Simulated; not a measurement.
# Y16F16Pb8, r2SCAN: a self-consistent calculation at fixed positions

Program: an electronic-structure code (development build), plane waves with its own PAW datasets. The cell is a slab in vacuum. It was generated, and needn't be a real material.

## Input

Lengths are in Å, energies in eV and positions fractional. Keys for the starting density, mixing and convergence are left out.

```yaml
crystal:
  lattice:
    - [7.486492, 0.0, 0.0]
    - [0.322037, -7.463444, 0.0]
    - [0.0, 0.0, 29.78191312]
  atoms:
    - { symbol: "Y", position: [0.678555, 0.181255, 0.28540813] }
    - { symbol: "Y", position: [0.694067, 0.201288, 0.408111] }
    - { symbol: "Y", position: [0.710119, 0.214408, 0.52915764] }
    - { symbol: "Y", position: [0.728853, 0.227622, 0.65247863] }
    - { symbol: "Y", position: [0.167974, 0.335576, 0.28741126] }
    - { symbol: "Y", position: [0.198159, 0.345765, 0.40552462] }
    - { symbol: "Y", position: [0.208627, 0.364503, 0.52845366] }
    - { symbol: "Y", position: [0.209431, 0.378185, 0.65475979] }
    - { symbol: "Y", position: [0.345149, 0.830202, 0.28750563] }
    - { symbol: "Y", position: [0.335965, 0.856117, 0.40802768] }
    - { symbol: "Y", position: [0.357351, 0.861919, 0.53168706] }
    - { symbol: "Y", position: [0.357926, 0.886012, 0.65070846] }
    - { symbol: "Y", position: [0.839784, 0.672333, 0.28837116] }
    - { symbol: "Y", position: [0.853202, 0.693396, 0.4067685] }
    - { symbol: "Y", position: [0.861427, 0.709541, 0.53170832] }
    - { symbol: "Y", position: [0.877853, 0.734459, 0.65213174] }
    - { symbol: F, position: [0.88846, 0.392431, 0.34747035] }
    - { symbol: F, position: [0.898743, 0.399613, 0.46832059] }
    - { symbol: F, position: [0.917211, 0.427246, 0.59015794] }
    - { symbol: F, position: [0.934862, 0.431923, 0.7118686] }
    - { symbol: F, position: [0.387226, 0.13942, 0.34748906] }
    - { symbol: F, position: [0.39845, 0.156463, 0.46829508] }
    - { symbol: F, position: [0.425021, 0.171946, 0.59372123] }
    - { symbol: F, position: [0.445445, 0.196682, 0.71127855] }
    - { symbol: F, position: [0.144966, 0.633823, 0.34979912] }
    - { symbol: F, position: [0.148511, 0.651232, 0.4717555] }
    - { symbol: F, position: [0.167176, 0.666412, 0.58969031] }
    - { symbol: F, position: [0.176583, 0.699643, 0.71459188] }
    - { symbol: F, position: [0.642326, 0.894516, 0.34613125] }
    - { symbol: F, position: [0.658484, 0.917351, 0.46741] }
    - { symbol: F, position: [0.674017, 0.912307, 0.59017069] }
    - { symbol: F, position: [0.688705, 0.935574, 0.71228606] }
    - { symbol: Pb, position: [0.02155, 0.009971, 0.34515689] }
    - { symbol: Pb, position: [0.028611, 0.025426, 0.46909345] }
    - { symbol: Pb, position: [0.025574, 0.059196, 0.59310567] }
    - { symbol: Pb, position: [0.060207, 0.062521, 0.70984251] }
    - { symbol: Pb, position: [0.500378, 0.519608, 0.34620437] }
    - { symbol: Pb, position: [0.54123, 0.538807, 0.47129468] }
    - { symbol: Pb, position: [0.55757, 0.550179, 0.59139332] }
    - { symbol: Pb, position: [0.552347, 0.576898, 0.71346108] }
kpoints:
  mp_grid: { grid: [3, 3, 1], shift: [0.0, 0.0, 0.0] }
magnetization:
  spin_polarized: false
scf:
  occupations: { method: fermi_dirac }
  lower_state_search: "off"
hamiltonian:
  pseudopotentials: { kind: paw }
  xc: r2scan
efield:
  axis: 3
  dipole_correction: true
  amplitude: 0.034
basis:
  ecutwfc: 500
```

## Result

- Free energy: -170093.8246 eV per cell, -4252.3456 eV per atom (its zero depends on the PAW datasets)
- Energy extrapolated to zero smearing: -170093.3301 eV per cell
- Valence electrons: 400
- k-points at the start of the run: 5
- Spin: not polarised

Electrons near each atom are the smooth valence density's integral over a sphere (radii in Å: Y 1.40, F 0.96, Pb 1.40). The spheres may overlap, only waves up to 11 Å⁻¹ are summed, and the values aren't ionic charges.

| Atom | Electrons |
|---|---|
| Y 1 | 8.65 |
| Y 2 | 8.70 |
| Y 3 | 8.74 |
| Y 4 | 8.70 |
| Y 5 | 8.69 |
| Y 6 | 8.73 |
| Y 7 | 8.70 |
| Y 8 | 8.68 |
| Y 9 | 8.69 |
| Y 10 | 8.73 |
| Y 11 | 8.73 |
| Y 12 | 8.72 |
| Y 13 | 8.68 |
| Y 14 | 8.71 |
| Y 15 | 8.74 |
| Y 16 | 8.70 |
| F 17 | 6.68 |
| F 18 | 6.68 |
| F 19 | 6.68 |
| F 20 | 6.63 |
| F 21 | 6.68 |
| F 22 | 6.67 |
| F 23 | 6.67 |
| F 24 | 6.63 |
| F 25 | 6.69 |
| F 26 | 6.67 |
| F 27 | 6.68 |
| F 28 | 6.63 |
| F 29 | 6.68 |
| F 30 | 6.67 |
| F 31 | 6.68 |
| F 32 | 6.63 |
| Pb 33 | 12.27 |
| Pb 34 | 12.26 |
| Pb 35 | 12.27 |
| Pb 36 | 12.03 |
| Pb 37 | 12.27 |
| Pb 38 | 12.25 |
| Pb 39 | 12.22 |
| Pb 40 | 11.92 |

Long-wave Fourier components of the smooth valence density, as its integral over the cell times exp(-iG·r), in electrons:

| h k l | d, Å | Re | Im |
|---|---|---|---|
| 0 0 1 | 29.782 | -261 | 5.62 |
| 0 0 2 | 14.891 | 9.17 | -0.70 |
| 0 0 3 | 9.927 | 88.2 | -6.69 |
| 1 0 0 | 7.479 | 4.42 | 1.46 |
| 0 1 0 | 7.463 | 0.05 | 0.64 |
| 0 0 4 | 7.446 | -11.7 | 0.30 |
| 1 0 1 | 7.254 | -5.29 | -0.17 |
| 1 0 -1 | 7.254 | -1.15 | -3.07 |
| 0 1 1 | 7.240 | -0.61 | 1.05 |
| 0 1 -1 | 7.240 | 0.71 | -1.49 |
| 1 0 2 | 6.684 | 3.93 | 0.40 |
| 1 0 -2 | 6.684 | -3.38 | 4.04 |
| 0 1 2 | 6.672 | -0.87 | -1.22 |
| 0 1 -2 | 6.672 | -0.59 | 0.95 |

This state isn't known to be the ground state.
